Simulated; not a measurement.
# Ce2In6, r2SCAN: a self-consistent calculation at fixed positions

Program: an electronic-structure code (development build), plane waves with its own PAW datasets. The cell is a slab in vacuum. It was generated, and needn't be a real material.

## Input

Lengths are in Å, energies in eV and positions fractional. Keys for the starting density, mixing and convergence are left out.

```yaml
crystal:
  lattice:
    - [4.710552, 0.0, 0.0]
    - [-0.00515, 4.706414, 0.0]
    - [0.0, 0.0, 20.543916]
  atoms:
    - { symbol: Ce, position: [0.002109, 0.05789, 0.175839] }
    - { symbol: Ce, position: [0.051035, 0.991556, 0.398781] }
    - { symbol: In, position: [0.997023, 0.451755, 0.059848] }
    - { symbol: In, position: [0.008557, 0.488058, 0.291692] }
    - { symbol: In, position: [0.470837, 0.959622, 0.051917] }
    - { symbol: In, position: [0.527513, 0.9877, 0.289069] }
    - { symbol: In, position: [0.501971, 0.456151, 0.170769] }
    - { symbol: In, position: [0.474327, 0.479233, 0.401563] }
kpoints:
  mp_grid: { grid: [4, 4, 1], shift: [0.5, 0.0, 0.0] }
magnetization:
  spin_polarized: false
scf:
  occupations: { method: cold, width: 0.0208 }
  lower_state_search: standard
hamiltonian:
  pseudopotentials: { kind: paw }
  xc: r2scan
basis:
  ecutwfc: 500
```

## Result

- Free energy: -46850.6437 eV per cell, -5856.3305 eV per atom (its zero depends on the PAW datasets)
- Energy extrapolated to zero smearing: -46850.6435 eV per cell
- Valence electrons: 102
- k-points at the start of the run: 8
- Spin: not polarised

Electrons near each atom are the smooth valence density's integral over a sphere (radii in Å: Ce 1.40, In 1.40). The spheres may overlap, only waves up to 11 Å⁻¹ are summed, and the values aren't ionic charges.

| Atom | Electrons |
|---|---|
| Ce 1 | 9.36 |
| Ce 2 | 9.30 |
| In 3 | 11.37 |
| In 4 | 11.49 |
| In 5 | 11.32 |
| In 6 | 11.47 |
| In 7 | 11.50 |
| In 8 | 11.50 |

Long-wave Fourier components of the smooth valence density, as its integral over the cell times exp(-iG·r), in electrons:

| h k l | d, Å | Re | Im |
|---|---|---|---|
| 0 0 1 | 20.544 | 9.17 | -69.8 |
| 0 0 2 | 10.272 | -8.81 | -0.87 |
| 0 0 3 | 6.848 | 12.7 | -20.9 |
| 0 0 4 | 5.136 | -7.49 | -9.71 |
| 1 0 0 | 4.710 | -4.85 | -4.54 |
| 0 1 0 | 4.706 | -4.82 | -6.97 |
| 1 0 1 | 4.591 | -0.88 | 4.25 |
| 1 0 -1 | 4.591 | 2.60 | -1.37 |
| 0 1 1 | 4.588 | -4.46 | 1.54 |
| 0 1 -1 | 4.588 | 6.91 | -5.88 |
| 1 0 2 | 4.282 | 1.38 | -4.12 |
| 1 0 -2 | 4.282 | -3.07 | -2.79 |
| 0 1 2 | 4.279 | -3.65 | 3.05 |
| 0 1 -2 | 4.279 | 4.33 | 1.95 |

This state isn't known to be the ground state.
